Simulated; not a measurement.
# Rh5Y, BLYP: a self-consistent calculation at fixed positions

Program: an electronic-structure code (development build), plane waves with its own PAW datasets. The cell is a known structure type with other elements put in, at an estimated volume. It was generated, and needn't be a real material.

## Input

Lengths are in Å, energies in eV and positions fractional. Keys for the starting density, mixing and convergence are left out.

```yaml
crystal:
  lattice:
    - [5.183878, 0.0, 0.0]
    - [-2.591939, 4.489374, 0.0]
    - [0.0, 0.0, 4.231165]
  atoms:
    - { symbol: Rh, position: [0.5, 0.0, 0.5] }
    - { symbol: Rh, position: [0.5, 0.5, 0.5] }
    - { symbol: Rh, position: [0.0, 0.5, 0.5] }
    - { symbol: "Y", position: [0.0, 0.0, 0.0] }
    - { symbol: Rh, position: [0.3333, 0.6667, 0.0] }
    - { symbol: Rh, position: [0.6666, 0.3333, 0.0] }
kpoints:
  mp_grid: { grid: [4, 4, 4], shift: [0.0, 0.0, 0.0] }
magnetization:
  spin_polarized: false
scf:
  occupations: { method: fermi_dirac, width: 0.0566 }
  lower_state_search: "off"
hamiltonian:
  pseudopotentials: { kind: paw }
  xc: blyp
basis:
  ecutwfc: 420
```

## Result

- Free energy: -35948.6157 eV per cell, -5991.4360 eV per atom (its zero depends on the PAW datasets)
- Energy extrapolated to zero smearing: -35948.5724 eV per cell
- Valence electrons: 96
- k-points at the start of the run: 21
- Spin: not polarised

Electrons near each atom are the smooth valence density's integral over a sphere (radii in Å: Rh 1.40, Y 1.40). The spheres may overlap, only waves up to 11 Å⁻¹ are summed, and the values aren't ionic charges.

| Atom | Electrons |
|---|---|
| Rh 1 | 16.53 |
| Rh 2 | 16.53 |
| Rh 3 | 16.53 |
| Y 4 | 8.86 |
| Rh 5 | 16.51 |
| Rh 6 | 16.51 |

Long-wave Fourier components of the smooth valence density, as its integral over the cell times exp(-iG·r), in electrons:

| h k l | d, Å | Re | Im |
|---|---|---|---|
| 0 1 0 | 4.489 | -19.8 | 0.00 |
| 1 0 0 | 4.489 | -19.8 | 0.00 |
| 1 -1 0 | 4.489 | -19.8 | 0.00 |
| 0 0 1 | 4.231 | -5.98 | 0.00 |
| 0 1 1 | 3.079 | 5.34 | 0.00 |
| 0 1 -1 | 3.079 | 5.34 | 0.00 |
| 1 0 1 | 3.079 | 5.33 | 0.00 |
| 1 0 -1 | 3.079 | 5.33 | 0.00 |
| 1 -1 1 | 3.079 | 5.33 | 0.00 |
| 1 -1 -1 | 3.079 | 5.33 | 0.00 |
| 1 1 0 | 2.592 | 13.5 | 0.01 |
| 1 -2 0 | 2.592 | 13.5 | 0.01 |
| 2 -1 0 | 2.592 | 13.5 | 0.01 |
| 0 2 0 | 2.245 | 19.1 | 0.00 |

This state isn't known to be the ground state.
